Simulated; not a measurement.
# SmH2, PBEsol: a self-consistent calculation at fixed positions

Program: an electronic-structure code (development build), plane waves with its own PAW datasets. The cell is a known structure type with other elements put in, at an estimated volume. It was generated, and needn't be a real material.

## Input

Lengths are in Å, energies in eV and positions fractional. Keys for the starting density, mixing and convergence are left out.

```yaml
crystal:
  lattice:
    - [0.0, 2.626478, 2.626478]
    - [2.626478, 0.0, 2.626478]
    - [2.626478, 2.626478, 0.0]
  atoms:
    - { symbol: Sm, position: [0.0, 0.0, 0.0] }
    - { symbol: H, position: [0.25, 0.25, 0.25] }
    - { symbol: H, position: [0.75, 0.75, 0.75] }
kpoints:
  mp_grid: { grid: [6, 6, 6], shift: [0.0, 0.0, 0.0] }
magnetization:
  spin_polarized: false
scf:
  occupations: { method: fermi_dirac }
  lower_state_search: "off"
hamiltonian:
  pseudopotentials: { kind: paw }
  xc: pbesol
basis:
  ecutwfc: 420
```

## Result

- Free energy: -8173.6115 eV per cell, -2724.5372 eV per atom (its zero depends on the PAW datasets)
- Energy extrapolated to zero smearing: -8173.2363 eV per cell
- Valence electrons: 18
- k-points at the start of the run: 16
- Spin: not polarised

Electrons near each atom are the smooth valence density's integral over a sphere (radii in Å: Sm 1.40, H 0.66). The spheres may overlap, only waves up to 11 Å⁻¹ are summed, and the values aren't ionic charges.

| Atom | Electrons |
|---|---|
| Sm 1 | 13.74 |
| H 2 | 0.68 |
| H 3 | 0.68 |

Long-wave Fourier components of the smooth valence density, as its integral over the cell times exp(-iG·r), in electrons:

| h k l | d, Å | Re | Im |
|---|---|---|---|
| 0 0 1 | 3.033 | 8.73 | 0.00 |
| 0 1 0 | 3.033 | 8.73 | 0.00 |
| 1 0 0 | 3.033 | 8.73 | 0.00 |
| 1 1 1 | 3.033 | 8.73 | 0.00 |
| 0 1 1 | 2.627 | 6.19 | 0.00 |
| 1 0 1 | 2.627 | 6.19 | 0.00 |
| 1 1 0 | 2.627 | 6.19 | 0.00 |
| 0 1 -1 | 1.857 | 5.28 | 0.00 |
| 1 0 -1 | 1.857 | 5.28 | 0.00 |
| 1 1 2 | 1.857 | 5.28 | 0.00 |
| 1 -1 0 | 1.857 | 5.28 | 0.00 |
| 1 2 1 | 1.857 | 5.28 | 0.00 |
| 2 1 1 | 1.857 | 5.28 | 0.00 |
| 0 1 2 | 1.584 | 3.03 | 0.00 |

This state isn't known to be the ground state.
